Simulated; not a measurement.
# Ba2Cu2P2F2, PBE: a self-consistent calculation at fixed positions

Program: an electronic-structure code (development build), plane waves with its own PAW datasets. The cell is a known structure type with other elements put in, at an estimated volume. It was generated, and needn't be a real material.

## Input

Lengths are in Å, energies in eV and positions fractional. Keys for the starting density, mixing and convergence are left out.

```yaml
crystal:
  lattice:
    - [4.170058, 0.0, 0.0]
    - [0.0, 4.170058, 0.0]
    - [0.0, 0.0, 9.483051]
  atoms:
    - { symbol: Ba, position: [0.25, 0.25, 0.33343] }
    - { symbol: Ba, position: [0.75, 0.75, 0.66657] }
    - { symbol: Cu, position: [0.25, 0.75, 0.0], spin: 1, spin_axis: [-0.85417, 0.22416, -0.46919] }
    - { symbol: Cu, position: [0.75, 0.25, 0.0], spin: 1, spin_axis: [0.26381, -0.85705, 0.44256] }
    - { symbol: P, position: [0.75, 0.75, 0.1444] }
    - { symbol: P, position: [0.25, 0.25, 0.8556] }
    - { symbol: F, position: [0.25, 0.75, 0.5] }
    - { symbol: F, position: [0.75, 0.25, 0.5] }
kpoints:
  mp_grid: { grid: [4, 4, 2], shift: [0.0, 0.0, 0.0] }
magnetization:
  noncollinear: true
  spin_orbit: false
scf:
  occupations: { method: gaussian, width: 0.063 }
hamiltonian:
  pseudopotentials: { kind: paw }
  xc: pbe
total_charge: 1
basis:
  ecutwfc: 420
```

## Result

- Free energy: -28294.2205 eV per cell, -3536.7776 eV per atom (its zero depends on the PAW datasets)
- Energy extrapolated to zero smearing: -28294.2167 eV per cell
- Valence electrons: 81
- k-points at the start of the run: 12
- Spin: spinor wavefunctions
- Total spin moment of the cell: about (-0.6, -0.6, 0.0) μB

Electrons near each atom are the smooth valence density's integral over a sphere (radii in Å: Ba 1.40, Cu 1.40, P 1.39, F 0.96). The spheres may overlap, only waves up to 11 Å⁻¹ are summed, and the values aren't ionic charges. The spin moments are the program's own, under a smooth weight round each atom that overlaps its neighbours', so an atom can show some of a neighbour's spin and they needn't add up to the total.

| Atom | Electrons | Spin moment (x, y, z), μB |
|---|---|---|
| Ba 1 | 7.34 | -0.01, -0.01, 0.00 |
| Ba 2 | 7.34 | -0.01, -0.01, 0.00 |
| Cu 3 | 18.37 | -0.09, -0.09, 0.00 |
| Cu 4 | 18.37 | -0.09, -0.09, 0.00 |
| P 5 | 4.33 | -0.11, -0.12, -0.01 |
| P 6 | 4.33 | -0.11, -0.12, -0.01 |
| F 7 | 6.70 | 0.00, 0.00, 0.00 |
| F 8 | 6.70 | 0.00, 0.00, 0.00 |

Long-wave Fourier components of the smooth valence density, as its integral over the cell times exp(-iG·r), in electrons:

| h k l | d, Å | Re | Im |
|---|---|---|---|
| 0 0 1 | 9.483 | 19.8 | 0.00 |
| 0 0 2 | 4.742 | 38.9 | 0.00 |
| 0 1 1 | 3.817 | -4.41 | 0.00 |
| 0 1 -1 | 3.817 | 4.41 | 0.00 |
| 1 0 1 | 3.817 | -4.41 | 0.00 |
| 1 0 -1 | 3.817 | 4.41 | 0.00 |
| 0 0 3 | 3.161 | 22.1 | 0.00 |
| 0 1 2 | 3.131 | 10.1 | 0.00 |
| 0 1 -2 | 3.131 | -10.1 | 0.00 |
| 1 0 2 | 3.131 | 10.1 | 0.00 |
| 1 0 -2 | 3.131 | -10.1 | 0.00 |
| 1 1 0 | 2.949 | 29.7 | 0.00 |
| 1 -1 0 | 2.949 | -29.7 | 0.00 |
| 1 1 1 | 2.816 | 18.7 | 0.00 |

This state isn't known to be the ground state.
